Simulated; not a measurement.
# Cd2In4S8, r2SCAN: a self-consistent calculation at fixed positions

Program: an electronic-structure code (development build), plane waves with its own PAW datasets. The cell matches entry 9012323 of the Crystallography Open Database, at 1.026 times its volume per atom.

## Input

Lengths are in Å, energies in eV and positions fractional. Keys for the starting density, mixing and convergence are left out.

```yaml
crystal:
  lattice:
    - [0.0, 5.444588, 5.444588]
    - [5.444588, 0.0, 5.444588]
    - [5.444588, 5.444588, 0.0]
  atoms:
    - { symbol: Cd, position: [0.0, 0.0, 0.0] }
    - { symbol: Cd, position: [0.25, 0.25, 0.25] }
    - { symbol: In, position: [0.625, 0.625, 0.625] }
    - { symbol: In, position: [0.125, 0.625, 0.625] }
    - { symbol: In, position: [0.625, 0.625, 0.125] }
    - { symbol: In, position: [0.625, 0.125, 0.625] }
    - { symbol: S, position: [0.386, 0.386, 0.386] }
    - { symbol: S, position: [0.408, 0.864, 0.864] }
    - { symbol: S, position: [0.386, 0.386, 0.842] }
    - { symbol: S, position: [0.864, 0.408, 0.864] }
    - { symbol: S, position: [0.842, 0.386, 0.386] }
    - { symbol: S, position: [0.864, 0.864, 0.864] }
    - { symbol: S, position: [0.386, 0.842, 0.386] }
    - { symbol: S, position: [0.864, 0.864, 0.408] }
kpoints:
  mp_grid: { grid: [3, 3, 3], shift: [0.0, 0.0, 0.0] }
magnetization:
  spin_polarized: false
scf:
  occupations: { method: fermi_dirac, width: 0.0621 }
  lower_state_search: "off"
hamiltonian:
  pseudopotentials: { kind: paw }
  xc: r2scan
basis:
  ecutwfc: 500
```

## Result

- Free energy: -46241.4854 eV per cell, -3302.9632 eV per atom (its zero depends on the PAW datasets)
- Energy extrapolated to zero smearing: -46241.4854 eV per cell
- Valence electrons: 140
- k-points at the start of the run: 4
- Spin: not polarised

Electrons near each atom are the smooth valence density's integral over a sphere (radii in Å: Cd 1.40, In 1.40, S 1.32). The spheres may overlap, only waves up to 11 Å⁻¹ are summed, and the values aren't ionic charges.

| Atom | Electrons |
|---|---|
| Cd 1 | 18.67 |
| Cd 2 | 18.67 |
| In 3 | 11.40 |
| In 4 | 11.40 |
| In 5 | 11.40 |
| In 6 | 11.40 |
| S 7 | 5.40 |
| S 8 | 5.40 |
| S 9 | 5.40 |
| S 10 | 5.40 |
| S 11 | 5.40 |
| S 12 | 5.40 |
| S 13 | 5.40 |
| S 14 | 5.40 |

Long-wave Fourier components of the smooth valence density, as its integral over the cell times exp(-iG·r), in electrons:

| h k l | d, Å | Re | Im |
|---|---|---|---|
| 0 0 1 | 6.287 | -0.72 | 0.72 |
| 0 1 0 | 6.287 | -0.72 | 0.72 |
| 1 0 0 | 6.287 | -0.72 | 0.72 |
| 1 1 1 | 6.287 | -0.72 | -0.72 |
| 0 1 -1 | 3.850 | 31.3 | 0.00 |
| 1 0 -1 | 3.850 | 31.3 | 0.00 |
| 1 1 2 | 3.850 | 31.3 | 0.00 |
| 1 -1 0 | 3.850 | 31.3 | 0.00 |
| 1 2 1 | 3.850 | 31.3 | 0.00 |
| 2 1 1 | 3.850 | 31.3 | 0.00 |
| 0 1 2 | 3.283 | 25.0 | 25.0 |
| 0 2 1 | 3.283 | 25.0 | 25.0 |
| 1 0 2 | 3.283 | 25.0 | 25.0 |
| 1 -1 1 | 3.283 | 25.0 | -25.0 |

This state isn't known to be the ground state.
